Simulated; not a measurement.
# BaCd, PBE: a self-consistent calculation at fixed positions

Program: an electronic-structure code (development build), plane waves with its own PAW datasets. The cell is a known structure type with other elements put in, then strained and with its atoms displaced. It was generated, and needn't be a real material.

## Input

Lengths are in Å, energies in eV and positions fractional. Keys for the starting density, mixing and convergence are left out.

```yaml
crystal:
  lattice:
    - [0.073795, 3.198572, 3.234579]
    - [3.331619, -0.067731, 3.376105]
    - [3.326702, 3.335181, -0.062815]
  atoms:
    - { symbol: Ba, position: [0.986609, 0.034084, 0.97824] }
    - { symbol: Cd, position: [0.543918, 0.527781, 0.483842] }
kpoints:
  mp_grid: { grid: [5, 5, 5], shift: [0.5, 0.0, 0.0] }
magnetization:
  spin_polarized: false
scf:
  occupations: { method: fermi_dirac }
  lower_state_search: "off"
hamiltonian:
  pseudopotentials: { kind: paw }
  xc: pbe
basis:
  ecutwfc: 420
```

## Result

- Free energy: -14203.8660 eV per cell, -7101.9330 eV per atom (its zero depends on the PAW datasets)
- Energy extrapolated to zero smearing: -14203.8208 eV per cell
- Valence electrons: 30
- k-points at the start of the run: 63
- Spin: not polarised

Electrons near each atom are the smooth valence density's integral over a sphere (radii in Å: Ba 1.40, Cd 1.40). The spheres may overlap, only waves up to 11 Å⁻¹ are summed, and the values aren't ionic charges.

| Atom | Electrons |
|---|---|
| Ba 1 | 7.41 |
| Cd 2 | 18.81 |

Long-wave Fourier components of the smooth valence density, as its integral over the cell times exp(-iG·r), in electrons:

| h k l | d, Å | Re | Im |
|---|---|---|---|
| 0 1 0 | 3.901 | -10.5 | 1.64 |
| 0 0 1 | 3.895 | -10.5 | -0.89 |
| 1 1 1 | 3.799 | -9.60 | 5.31 |
| 1 0 0 | 3.686 | -9.91 | 4.53 |
| 1 1 0 | 3.331 | 16.9 | -6.78 |
| 1 0 1 | 3.296 | 17.9 | -1.63 |
| 0 1 1 | 3.291 | 18.2 | -1.35 |
| 0 1 -1 | 2.419 | 12.8 | -3.80 |
| 1 2 1 | 2.371 | 11.5 | -5.96 |
| 1 1 2 | 2.355 | 12.6 | -2.43 |
| 1 0 -1 | 2.313 | 11.9 | -4.09 |
| 1 -1 0 | 2.304 | 12.4 | -0.57 |
| 2 1 1 | 2.273 | 10.3 | -6.08 |
| 1 2 0 | 2.050 | -6.63 | 5.16 |

This state isn't known to be the ground state.
